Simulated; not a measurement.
# Ru2LiO6Au3, PBEsol: a self-consistent calculation at fixed positions

Program: an electronic-structure code (development build), plane waves with its own PAW datasets. The cell is a known structure type with other elements put in, then strained and with its atoms displaced. It was generated, and needn't be a real material.

## Input

Lengths are in Å, energies in eV and positions fractional. Keys for the starting density, mixing and convergence are left out.

```yaml
crystal:
  lattice:
    - [2.544002, 4.512232, 0.001877]
    - [2.487818, -4.479737, -0.033936]
    - [1.740767, -0.013909, -6.41908]
  atoms:
    - { symbol: Ru, position: [0.335654, 0.652924, 0.987771] }
    - { symbol: Ru, position: [0.641947, 0.311923, 0.984257] }
    - { symbol: Li, position: [0.017031, 0.021446, 0.983539] }
    - { symbol: O, position: [0.38618, 0.362242, 0.848415] }
    - { symbol: O, position: [0.617014, 0.617645, 0.154628] }
    - { symbol: O, position: [0.72176, 0.065813, 0.842801] }
    - { symbol: O, position: [0.916491, 0.281265, 0.170045] }
    - { symbol: O, position: [0.27178, 0.93505, 0.166405] }
    - { symbol: O, position: [0.048505, 0.704679, 0.833728] }
    - { symbol: Au, position: [0.796099, 0.181077, 0.497781] }
    - { symbol: Au, position: [0.194719, 0.819447, 0.491088] }
    - { symbol: Au, position: [0.517729, 0.508842, 0.495734] }
kpoints:
  mp_grid: { grid: [4, 4, 3], shift: [0.0, 0.0, 0.5] }
magnetization:
  spin_polarized: false
scf:
  occupations: { method: fermi_dirac }
  lower_state_search: "off"
hamiltonian:
  pseudopotentials: { kind: paw }
  xc: pbesol
basis:
  ecutwfc: 420
```

## Result

- Free energy: -54214.8713 eV per cell, -4517.9059 eV per atom (its zero depends on the PAW datasets)
- Energy extrapolated to zero smearing: -54214.7188 eV per cell
- Valence electrons: 128
- k-points at the start of the run: 26
- Spin: not polarised

Electrons near each atom are the smooth valence density's integral over a sphere (radii in Å: Ru 1.40, Li 1.40, O 0.95, Au 1.40). The spheres may overlap, only waves up to 11 Å⁻¹ are summed, and the values aren't ionic charges.

| Atom | Electrons |
|---|---|
| Ru 1 | 15.66 |
| Ru 2 | 16.26 |
| Li 3 | 4.14 |
| O 4 | 5.79 |
| O 5 | 5.61 |
| O 6 | 5.73 |
| O 7 | 5.63 |
| O 8 | 5.66 |
| O 9 | 5.64 |
| Au 10 | 17.85 |
| Au 11 | 17.85 |
| Au 12 | 17.76 |

Long-wave Fourier components of the smooth valence density, as its integral over the cell times exp(-iG·r), in electrons:

| h k l | d, Å | Re | Im |
|---|---|---|---|
| 0 0 1 | 6.408 | -2.29 | 0.73 |
| 1 -1 0 | 4.496 | -17.2 | -2.30 |
| 1 0 0 | 4.293 | -16.9 | 1.76 |
| 0 1 0 | 4.242 | -11.6 | -1.29 |
| 1 0 1 | 4.028 | -6.44 | -3.11 |
| 0 1 1 | 4.003 | -5.17 | -3.41 |
| 1 -1 -1 | 3.694 | -1.73 | 1.37 |
| 1 -1 1 | 3.666 | -1.52 | 1.22 |
| 1 0 -1 | 3.234 | -5.46 | -1.46 |
| 0 0 2 | 3.204 | 46.7 | 6.61 |
| 0 1 -1 | 3.203 | -7.46 | -1.50 |
| 1 0 2 | 2.914 | -12.6 | -1.07 |
| 0 1 2 | 2.912 | -7.67 | -1.38 |
| 1 -1 -2 | 2.619 | -9.53 | 1.41 |

This state isn't known to be the ground state.
